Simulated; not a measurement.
# Ag2Hg2As2S6, PBEsol: a self-consistent calculation at fixed positions

Program: an electronic-structure code (development build), plane waves with its own PAW datasets. The cell is a slab in vacuum. It was generated, and needn't be a real material.

## Input

Lengths are in Å, energies in eV and positions fractional. Keys for the starting density, mixing and convergence are left out.

```yaml
crystal:
  lattice:
    - [6.674439, 0.0, 0.0]
    - [-3.214086, -5.82842, 0.0]
    - [0.0, 0.0, 22.82958246]
  atoms:
    - { symbol: Ag, position: [0.202546, 0.156313, 0.45795111] }
    - { symbol: Ag, position: [0.397804, 0.444474, 0.61343871] }
    - { symbol: Hg, position: [0.753753, 0.104498, 0.60325383] }
    - { symbol: Hg, position: [0.858967, 0.494997, 0.44382336] }
    - { symbol: As, position: [0.527659, 0.819863, 0.44609142] }
    - { symbol: As, position: [0.069323, 0.764979, 0.60045394] }
    - { symbol: S, position: [0.524641, 0.505733, 0.40228608] }
    - { symbol: S, position: [0.773771, 0.789614, 0.55750466] }
    - { symbol: S, position: [0.082433, 0.496425, 0.54137167] }
    - { symbol: S, position: [0.244973, 0.811169, 0.38656129] }
    - { symbol: S, position: [0.858569, 0.098328, 0.40062372] }
    - { symbol: S, position: [0.36514, 0.113535, 0.55689663] }
kpoints:
  mp_grid: { grid: [3, 3, 1], shift: [0.5, 0.0, 0.0] }
magnetization:
  spin_polarized: false
scf:
  occupations: { method: fermi_dirac }
hamiltonian:
  pseudopotentials: { kind: paw }
  xc: pbesol
basis:
  ecutwfc: 420
efield:
  axis: 3
  dipole_correction: true
```

## Result

- Free energy: -57314.3492 eV per cell, -4776.1958 eV per atom (its zero depends on the PAW datasets)
- Energy extrapolated to zero smearing: -57314.2593 eV per cell
- Valence electrons: 144
- k-points at the start of the run: 5
- Spin: not polarised

Electrons near each atom are the smooth valence density's integral over a sphere (radii in Å: Ag 1.40, Hg 1.40, As 1.40, S 1.32). The spheres may overlap, only waves up to 11 Å⁻¹ are summed, and the values aren't ionic charges.

| Atom | Electrons |
|---|---|
| Ag 1 | 17.95 |
| Ag 2 | 17.90 |
| Hg 3 | 18.52 |
| Hg 4 | 18.51 |
| As 5 | 14.02 |
| As 6 | 14.03 |
| S 7 | 5.24 |
| S 8 | 5.29 |
| S 9 | 5.21 |
| S 10 | 5.13 |
| S 11 | 5.18 |
| S 12 | 5.21 |

Long-wave Fourier components of the smooth valence density, as its integral over the cell times exp(-iG·r), in electrons:

| h k l | d, Å | Re | Im |
|---|---|---|---|
| 0 0 1 | 22.830 | -124 | 11.2 |
| 0 0 2 | 11.415 | 72.0 | -13.6 |
| 0 0 3 | 7.610 | -11.0 | 3.28 |
| 1 0 0 | 5.845 | 2.00 | -0.18 |
| 0 1 0 | 5.828 | -2.20 | -2.66 |
| 1 -1 0 | 5.739 | 3.96 | 1.64 |
| 0 0 4 | 5.707 | -36.1 | 16.7 |
| 1 0 1 | 5.662 | -2.78 | -0.93 |
| 1 0 -1 | 5.662 | -3.23 | 1.50 |
| 0 1 1 | 5.647 | 4.82 | 2.64 |
| 0 1 -1 | 5.647 | -1.95 | 2.33 |
| 1 -1 1 | 5.566 | -7.02 | 2.96 |
| 1 -1 -1 | 5.566 | 0.39 | -3.24 |
| 1 0 2 | 5.202 | 4.74 | 0.32 |

This state isn't known to be the ground state.
